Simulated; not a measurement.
# Se6Cd, r2SCAN: a self-consistent calculation at fixed positions

Program: an electronic-structure code (development build), plane waves with its own PAW datasets. The system is an isolated atom, molecule or cluster in a periodic box.

## Input

Lengths are in Å, energies in eV and positions fractional. Keys for the starting density, mixing and convergence are left out.

```yaml
crystal:
  lattice:
    - [16.371737, 0.0, 0.0]
    - [0.0, 15.703853, 0.0]
    - [0.0, 0.0, 15.809453]
  atoms:
    - { symbol: Se, position: [0.410031415, 0.423556335, 0.628047435] }
    - { symbol: Se, position: [0.535343188, 0.62554623, 0.621084096] }
    - { symbol: Se, position: [0.640822056, 0.403500239, 0.530405879] }
    - { symbol: Se, position: [0.359177944, 0.59408236, 0.470311018] }
    - { symbol: Se, position: [0.464582713, 0.37445377, 0.380988487] }
    - { symbol: Cd, position: [0.50068563, 0.498196636, 0.499827504] }
    - { symbol: Se, position: [0.590314186, 0.575568421, 0.371952565] }
kpoints:
  mp_grid: { grid: [1, 1, 1], shift: [0.0, 0.0, 0.0] }
magnetization:
  spin_polarized: false
scf:
  occupations: { method: fermi_dirac }
  lower_state_search: "off"
hamiltonian:
  pseudopotentials: { kind: paw }
  xc: r2scan
basis:
  ecutwfc: 500
```

## Result

- Free energy: -41125.0462 eV per cell, -5875.0066 eV per atom (its zero depends on the PAW datasets)
- Energy extrapolated to zero smearing: -41124.5851 eV per cell
- Valence electrons: 116
- k-points at the start of the run: 1
- Spin: not polarised

Electrons near each atom are the smooth valence density's integral over a sphere (radii in Å: Se 1.40, Cd 1.40). The spheres may overlap, only waves up to 11 Å⁻¹ are summed, and the values aren't ionic charges.

| Atom | Electrons |
|---|---|
| Se 1 | 14.54 |
| Se 2 | 14.53 |
| Se 3 | 14.54 |
| Se 4 | 14.53 |
| Se 5 | 14.54 |
| Cd 6 | 18.62 |
| Se 7 | 14.54 |

Long-wave Fourier components of the smooth valence density, as its integral over the cell times exp(-iG·r), in electrons:

| h k l | d, Å | Re | Im |
|---|---|---|---|
| 1 0 0 | 16.372 | -96.9 | 0.11 |
| 0 0 1 | 15.809 | -95.3 | 0.20 |
| 0 1 0 | 15.704 | -95.7 | -0.50 |
| 1 0 1 | 11.373 | 81.5 | -0.24 |
| 1 0 -1 | 11.373 | 75.9 | 0.12 |
| 1 1 0 | 11.333 | 81.0 | 0.39 |
| 1 -1 0 | 11.333 | 78.9 | -0.43 |
| 0 1 1 | 11.141 | 77.7 | 0.47 |
| 0 1 -1 | 11.141 | 80.8 | 0.64 |
| 1 1 1 | 9.211 | -69.7 | -0.38 |
| 1 1 -1 | 9.211 | -70.3 | -0.59 |
| 1 -1 1 | 9.211 | -68.8 | 0.52 |
| 1 -1 -1 | 9.211 | -53.8 | 0.39 |
| 2 0 0 | 8.186 | 52.7 | -0.18 |

This state isn't known to be the ground state.
